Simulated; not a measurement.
# TiS2Li, PBE: a self-consistent calculation at fixed positions

Program: an electronic-structure code (development build), plane waves with its own PAW datasets. The cell is strained, with displaced atoms. It was generated, and needn't be a real material.

## Input

Lengths are in Å, energies in eV and positions fractional. Keys for the starting density, mixing and convergence are left out.

```yaml
crystal:
  lattice:
    - [1.749196, 2.943728, -0.041157]
    - [-1.712306, 2.92243, -0.020763]
    - [-0.036483, -0.063954, 6.084468]
  atoms:
    - { symbol: Ti, position: [0.928996, 0.0089, 0.025428] }
    - { symbol: S, position: [0.376864, 0.328926, 0.293962] }
    - { symbol: S, position: [0.643591, 0.675538, 0.742227] }
    - { symbol: Li, position: [0.026626, 0.01269, 0.48222] }
kpoints:
  mp_grid: { grid: [6, 6, 3], shift: [0.5, 0.5, 0.5] }
magnetization:
  spin_polarized: false
scf:
  occupations: { method: fermi_dirac }
  lower_state_search: "off"
hamiltonian:
  pseudopotentials: { kind: paw }
  xc: pbe
basis:
  ecutwfc: 420
```

## Result

- Free energy: -4513.3675 eV per cell, -1128.3419 eV per atom (its zero depends on the PAW datasets)
- Energy extrapolated to zero smearing: -4513.3279 eV per cell
- Valence electrons: 27
- k-points at the start of the run: 54
- Spin: not polarised

Electrons near each atom are the smooth valence density's integral over a sphere (radii in Å: Ti 1.40, S 1.32, Li 1.40). The spheres may overlap, only waves up to 11 Å⁻¹ are summed, and the values aren't ionic charges.

| Atom | Electrons |
|---|---|
| Ti 1 | 10.82 |
| S 2 | 5.48 |
| S 3 | 5.34 |
| Li 4 | 3.37 |

Long-wave Fourier components of the smooth valence density, as its integral over the cell times exp(-iG·r), in electrons:

| h k l | d, Å | Re | Im |
|---|---|---|---|
| 0 0 1 | 6.083 | 6.06 | -1.73 |
| 0 0 2 | 3.042 | 3.66 | -0.67 |
| 1 0 0 | 2.997 | 4.84 | 3.05 |
| 0 1 0 | 2.965 | 6.64 | -0.55 |
| 1 1 0 | 2.932 | 6.62 | 2.43 |
| 1 0 -1 | 2.711 | 7.40 | 4.49 |
| 1 0 1 | 2.666 | 1.95 | 2.49 |
| 0 1 -1 | 2.666 | 8.75 | 1.42 |
| 0 1 1 | 2.665 | 1.30 | -1.04 |
| 1 1 -1 | 2.663 | 0.29 | 3.97 |
| 1 1 1 | 2.620 | 8.42 | 0.96 |
| 1 0 -2 | 2.157 | 6.14 | 3.18 |
| 1 1 -2 | 2.134 | 6.61 | 2.88 |
| 0 1 -2 | 2.124 | 6.79 | 0.99 |

This state isn't known to be the ground state.
